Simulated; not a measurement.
# AsLa3, PBE: a self-consistent calculation at fixed positions

Program: an electronic-structure code (development build), plane waves with its own PAW datasets. The cell is a known structure type with other elements put in, at an estimated volume. It was generated, and needn't be a real material.

## Input

Lengths are in Å, energies in eV and positions fractional. Keys for the starting density, mixing and convergence are left out.

```yaml
crystal:
  lattice:
    - [4.92456, 0.0, 0.0]
    - [0.0, 4.92456, 0.0]
    - [0.0, 0.0, 4.92456]
  atoms:
    - { symbol: As, position: [0.0, 0.0, 0.0] }
    - { symbol: La, position: [0.0, 0.5, 0.5] }
    - { symbol: La, position: [0.5, 0.0, 0.5] }
    - { symbol: La, position: [0.5, 0.5, 0.0] }
kpoints:
  mp_grid: { grid: [4, 4, 4], shift: [0.0, 0.0, 0.0] }
magnetization:
  spin_polarized: false
scf:
  occupations: { method: fermi_dirac }
  lower_state_search: "off"
hamiltonian:
  pseudopotentials: { kind: paw }
  xc: pbe
basis:
  ecutwfc: 420
```

## Result

- Free energy: -23608.7546 eV per cell, -5902.1886 eV per atom (its zero depends on the PAW datasets)
- Energy extrapolated to zero smearing: -23608.6839 eV per cell
- Valence electrons: 48
- k-points at the start of the run: 10
- Spin: not polarised

Electrons near each atom are the smooth valence density's integral over a sphere (radii in Å: As 1.40, La 1.40). The spheres may overlap, only waves up to 11 Å⁻¹ are summed, and the values aren't ionic charges.

| Atom | Electrons |
|---|---|
| As 1 | 13.92 |
| La 2 | 8.34 |
| La 3 | 8.34 |
| La 4 | 8.34 |

Long-wave Fourier components of the smooth valence density, as its integral over the cell times exp(-iG·r), in electrons:

| h k l | d, Å | Re | Im |
|---|---|---|---|
| 0 0 1 | 4.925 | 5.42 | 0.00 |
| 0 1 0 | 4.925 | 5.42 | 0.00 |
| 1 0 0 | 4.925 | 5.42 | 0.00 |
| 0 1 1 | 3.482 | 6.13 | 0.00 |
| 0 1 -1 | 3.482 | 6.13 | 0.00 |
| 1 0 1 | 3.482 | 6.13 | 0.00 |
| 1 0 -1 | 3.482 | 6.13 | 0.00 |
| 1 1 0 | 3.482 | 6.13 | 0.00 |
| 1 -1 0 | 3.482 | 6.13 | 0.00 |
| 1 1 1 | 2.843 | 20.5 | 0.00 |
| 1 1 -1 | 2.843 | 20.5 | 0.00 |
| 1 -1 1 | 2.843 | 20.5 | 0.00 |
| 1 -1 -1 | 2.843 | 20.5 | 0.00 |
| 0 0 2 | 2.462 | 16.5 | 0.00 |

This state isn't known to be the ground state.
